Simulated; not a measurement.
# BrSr2N, r2SCAN: a self-consistent calculation at fixed positions

Program: an electronic-structure code (development build), plane waves with its own PAW datasets. The cell is a known structure type with other elements put in, at an estimated volume. It was generated, and needn't be a real material.

## Input

Lengths are in Å, energies in eV and positions fractional. Keys for the starting density, mixing and convergence are left out.

```yaml
crystal:
  lattice:
    - [3.863711, 0.0, 0.0]
    - [-1.931855, 3.346076, 0.0]
    - [0.0, -2.230714, 7.414072]
  atoms:
    - { symbol: Br, position: [0.0, 0.0, 0.0] }
    - { symbol: Sr, position: [0.22397, 0.44794, 0.67191] }
    - { symbol: Sr, position: [0.77603, 0.55206, 0.32809] }
    - { symbol: "N", position: [0.5, 0.0, 0.5] }
kpoints:
  mp_grid: { grid: [5, 6, 3], shift: [0.0, 0.0, 0.5] }
magnetization:
  spin_polarized: false
scf:
  occupations: { method: fermi_dirac }
  lower_state_search: "off"
hamiltonian:
  pseudopotentials: { kind: paw }
  xc: r2scan
basis:
  ecutwfc: 500
```

## Result

- Free energy: -10293.8954 eV per cell, -2573.4739 eV per atom (its zero depends on the PAW datasets)
- Energy extrapolated to zero smearing: -10293.8954 eV per cell
- Valence electrons: 32
- k-points at the start of the run: 46
- Spin: not polarised

Electrons near each atom are the smooth valence density's integral over a sphere (radii in Å: Br 1.40, Sr 1.40, N 1.02). The spheres may overlap, only waves up to 11 Å⁻¹ are summed, and the values aren't ionic charges.

| Atom | Electrons |
|---|---|
| Br 1 | 6.16 |
| Sr 2 | 8.14 |
| Sr 3 | 8.14 |
| N 4 | 4.77 |

Long-wave Fourier components of the smooth valence density, as its integral over the cell times exp(-iG·r), in electrons:

| h k l | d, Å | Re | Im |
|---|---|---|---|
| 0 0 1 | 7.414 | -6.86 | 0.00 |
| 0 0 2 | 3.707 | 1.88 | 0.00 |
| 1 0 0 | 3.309 | 1.14 | 0.00 |
| 1 -1 0 | 3.309 | 1.14 | 0.00 |
| 0 1 -1 | 3.309 | 1.14 | 0.00 |
| 1 0 -1 | 3.204 | -2.45 | 0.00 |
| 1 -1 1 | 3.204 | -2.45 | 0.00 |
| 0 1 0 | 3.204 | -2.45 | 0.00 |
| 0 1 -2 | 2.867 | 13.2 | 0.00 |
| 1 0 1 | 2.867 | 13.2 | 0.00 |
| 1 -1 -1 | 2.867 | 13.2 | 0.00 |
| 1 0 -2 | 2.674 | 4.96 | 0.00 |
| 1 -1 2 | 2.674 | 4.96 | 0.00 |
| 0 1 1 | 2.674 | 4.96 | 0.00 |

This state isn't known to be the ground state.
